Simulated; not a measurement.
# Cl2Tl2, r2SCAN: a self-consistent calculation at fixed positions

Program: an electronic-structure code (development build), plane waves with its own PAW datasets. The cell is a crystal's, with a point defect. It was generated, and needn't be a real material.

## Input

Lengths are in Å, energies in eV and positions fractional. Keys for the starting density, mixing and convergence are left out.

```yaml
crystal:
  lattice:
    - [4.065937, -0.017086, -3.997565]
    - [-0.032484, 3.964649, -0.015398]
    - [4.054219, -0.047882, 3.985847]
  atoms:
    - { symbol: Cl, position: [0.017197, 0.992134, 0.991478] }
    - { symbol: Tl, position: [0.541326, 0.998019, 0.508171] }
    - { symbol: Tl, position: [0.01778, 0.500559, 0.476916] }
    - { symbol: Cl, position: [0.492326, 0.527084, 0.001567] }
kpoints:
  mp_grid: { grid: [3, 5, 3], shift: [0.5, 0.0, 0.0] }
magnetization:
  spin_polarized: false
scf:
  occupations: { method: fermi_dirac, width: 0.0778 }
  lower_state_search: "off"
hamiltonian:
  pseudopotentials: { kind: paw }
  xc: r2scan
basis:
  ecutwfc: 500
```

## Result

- Free energy: -25086.5763 eV per cell, -6271.6441 eV per atom (its zero depends on the PAW datasets)
- Energy extrapolated to zero smearing: -25086.5610 eV per cell
- Valence electrons: 40
- k-points at the start of the run: 23
- Spin: not polarised

Electrons near each atom are the smooth valence density's integral over a sphere (radii in Å: Cl 1.28, Tl 1.40). The spheres may overlap, only waves up to 11 Å⁻¹ are summed, and the values aren't ionic charges.

| Atom | Electrons |
|---|---|
| Cl 1 | 6.10 |
| Tl 2 | 11.09 |
| Tl 3 | 11.09 |
| Cl 4 | 6.10 |

Long-wave Fourier components of the smooth valence density, as its integral over the cell times exp(-iG·r), in electrons:

| h k l | d, Å | Re | Im |
|---|---|---|---|
| 1 0 0 | 5.701 | 0.26 | 0.63 |
| 0 0 1 | 5.684 | -8.75 | -0.71 |
| 1 0 1 | 4.060 | -0.42 | -3.44 |
| 1 0 -1 | 3.992 | 0.03 | -0.68 |
| 0 1 0 | 3.964 | 0.06 | 1.18 |
| 0 1 -1 | 3.278 | -0.01 | -0.96 |
| 1 -1 0 | 3.264 | -6.97 | 3.06 |
| 1 1 0 | 3.246 | -6.88 | 1.99 |
| 0 1 1 | 3.226 | -0.02 | 2.40 |
| 1 -1 1 | 2.860 | 19.2 | -1.52 |
| 2 0 0 | 2.850 | 18.5 | -5.08 |
| 0 0 2 | 2.842 | 19.2 | 1.47 |
| 1 1 -1 | 2.824 | 18.9 | -3.64 |
| 1 1 1 | 2.813 | 18.9 | -2.15 |

This state isn't known to be the ground state.
